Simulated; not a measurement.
# Th3N4, PBE0: a self-consistent calculation at fixed positions

Program: an electronic-structure code (development build), plane waves with its own PAW datasets. The cell is a known structure type with other elements put in, at an estimated volume, with no exact symmetry. It was generated, and needn't be a real material.

## Input

Lengths are in Å, energies in eV and positions fractional. Keys for the starting density, mixing and convergence are left out.

```yaml
crystal:
  lattice:
    - [0.82955113, -1.76276742, -3.32107421]
    - [0.03243549, 2.00470729, -3.3559414]
    - [8.92706357, 1.84019523, 3.27552698]
  atoms:
    - { symbol: Th, position: [0.23962, 0.201884, 0.667588] }
    - { symbol: Th, position: [0.782577, 0.806717, 0.333496] }
    - { symbol: "N", position: [0.127933, 0.159284, 0.412598] }
    - { symbol: "N", position: [0.86084, 0.866441, 0.589354] }
    - { symbol: Th, position: [0.008113, 0.982209, 0.997495] }
    - { symbol: "N", position: [0.389929, 0.393359, 0.171775] }
    - { symbol: "N", position: [0.601589, 0.63143, 0.827653] }
kpoints:
  mp_grid: { grid: [4, 4, 1], shift: [0, 0, 0] }
magnetization:
  spin_polarized: false
scf:
  occupations: { method: gaussian, width: 0.0111 }
hamiltonian:
  pseudopotentials: { kind: paw }
  xc: pbe0
basis:
  ecutwfc: 420
```

## Result

The hybrid ran on the mesh above. Its free energy and density were then corrected to a 5×5×2 mesh, by adding the change that a PBE run showed between the two meshes.

- Free energy: -41242.4663 eV per cell, -5891.7809 eV per atom (its zero depends on the PAW datasets)
- Valence electrons: 56
- k-points at the start of the run: 10
- Spin: not polarised

Electrons near each atom are the smooth valence density's integral over a sphere (radii in Å: Th 1.40, N 1.02). The spheres may overlap, only waves up to 11 Å⁻¹ are summed, and the values aren't ionic charges.

| Atom | Electrons |
|---|---|
| Th 1 | 8.68 |
| Th 2 | 8.65 |
| N 3 | 4.98 |
| N 4 | 4.98 |
| Th 5 | 8.35 |
| N 6 | 4.70 |
| N 7 | 4.72 |

Long-wave Fourier components of the smooth valence density, as its integral over the cell times exp(-iG·r), in electrons:

| h k l | d, Å | Re | Im |
|---|---|---|---|
| 0 0 1 | 9.469 | -3.84 | 0.26 |
| 0 0 2 | 4.734 | -1.15 | 0.20 |
| 0 1 0 | 3.348 | 6.79 | 0.49 |
| 1 1 -1 | 3.335 | 4.31 | 0.28 |
| 1 0 0 | 3.300 | 4.93 | -0.30 |
| 1 1 0 | 3.292 | -3.99 | 1.07 |
| 0 1 -1 | 3.272 | -3.36 | 0.55 |
| 1 0 -1 | 3.220 | -3.94 | 0.23 |
| 0 0 3 | 3.156 | 6.21 | 0.05 |
| 0 1 1 | 3.052 | -4.41 | 1.46 |
| 1 0 1 | 3.022 | -3.39 | -0.99 |
| 1 1 -2 | 3.017 | -3.03 | 0.11 |
| 1 1 1 | 2.925 | 13.6 | -0.54 |
| 0 1 -2 | 2.888 | 11.7 | -0.15 |

This state isn't known to be the ground state.
